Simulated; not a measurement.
# K2Sb2Mn2, HSE06: a self-consistent calculation at fixed positions

Program: an electronic-structure code (development build), plane waves with its own PAW datasets. The cell is strained, with displaced atoms. It was generated, and needn't be a real material.

## Input

Lengths are in Å, energies in eV and positions fractional. Keys for the starting density, mixing and convergence are left out.

```yaml
crystal:
  lattice:
    - [4.570756, -0.020561, 0.101492]
    - [-0.020561, 4.511423, 0.044093]
    - [0.178056, 0.077356, 7.914442]
  atoms:
    - { symbol: K, position: [0.021532, 0.517733, 0.640691] }
    - { symbol: K, position: [0.497557, 0.948184, 0.335595] }
    - { symbol: Sb, position: [0.972695, 0.50097, 0.192494] }
    - { symbol: Sb, position: [0.519819, 0.957614, 0.757072] }
    - { symbol: Mn, position: [0.012618, 0.018106, 0.981139] }
    - { symbol: Mn, position: [0.497629, 0.526499, 0.982667] }
kpoints:
  mp_grid: { grid: [2, 2, 1], shift: [0, 0, 0] }
magnetization:
  spin_polarized: false
scf:
  occupations: { method: fermi_dirac, width: 0.0281 }
hamiltonian:
  pseudopotentials: { kind: paw }
  xc: hse06
basis:
  ecutwfc: 420
```

## Result

The hybrid ran on the mesh above. Its free energy and density were then corrected to a 4×4×3 mesh, by adding the change that a PBE run showed between the two meshes.

- Free energy: -23844.7249 eV per cell, -3974.1208 eV per atom (its zero depends on the PAW datasets)
- Valence electrons: 78
- k-points at the start of the run: 4
- Spin: not polarised

Electrons near each atom are the smooth valence density's integral over a sphere (radii in Å: K 1.40, Sb 1.40, Mn 1.40). The spheres may overlap, only waves up to 11 Å⁻¹ are summed, and the values aren't ionic charges.

| Atom | Electrons |
|---|---|
| K 1 | 7.90 |
| K 2 | 7.89 |
| Sb 3 | 13.19 |
| Sb 4 | 13.19 |
| Mn 5 | 14.03 |
| Mn 6 | 14.08 |

Long-wave Fourier components of the smooth valence density, as its integral over the cell times exp(-iG·r), in electrons:

| h k l | d, Å | Re | Im |
|---|---|---|---|
| 0 0 1 | 7.907 | 24.3 | 3.40 |
| 1 0 0 | 4.567 | -0.19 | 1.29 |
| 0 1 0 | 4.511 | -0.63 | 6.67 |
| 1 0 1 | 4.034 | 3.71 | -10.6 |
| 0 0 2 | 3.954 | -0.04 | -1.51 |
| 0 1 1 | 3.952 | -4.13 | 10.3 |
| 0 1 -1 | 3.885 | -0.63 | -11.5 |
| 1 0 -1 | 3.880 | 1.39 | 10.6 |
| 1 -1 0 | 3.225 | -7.12 | 6.01 |
| 1 1 0 | 3.194 | -7.45 | -6.91 |
| 1 0 2 | 3.058 | 4.20 | -18.9 |
| 1 1 1 | 3.009 | 20.4 | -1.86 |
| 1 -1 1 | 3.005 | 18.8 | 3.48 |
| 0 1 2 | 3.003 | -4.36 | 13.2 |

A later search on this cell and these settings reached a state 97 meV per atom lower, so the state above isn't the ground state.
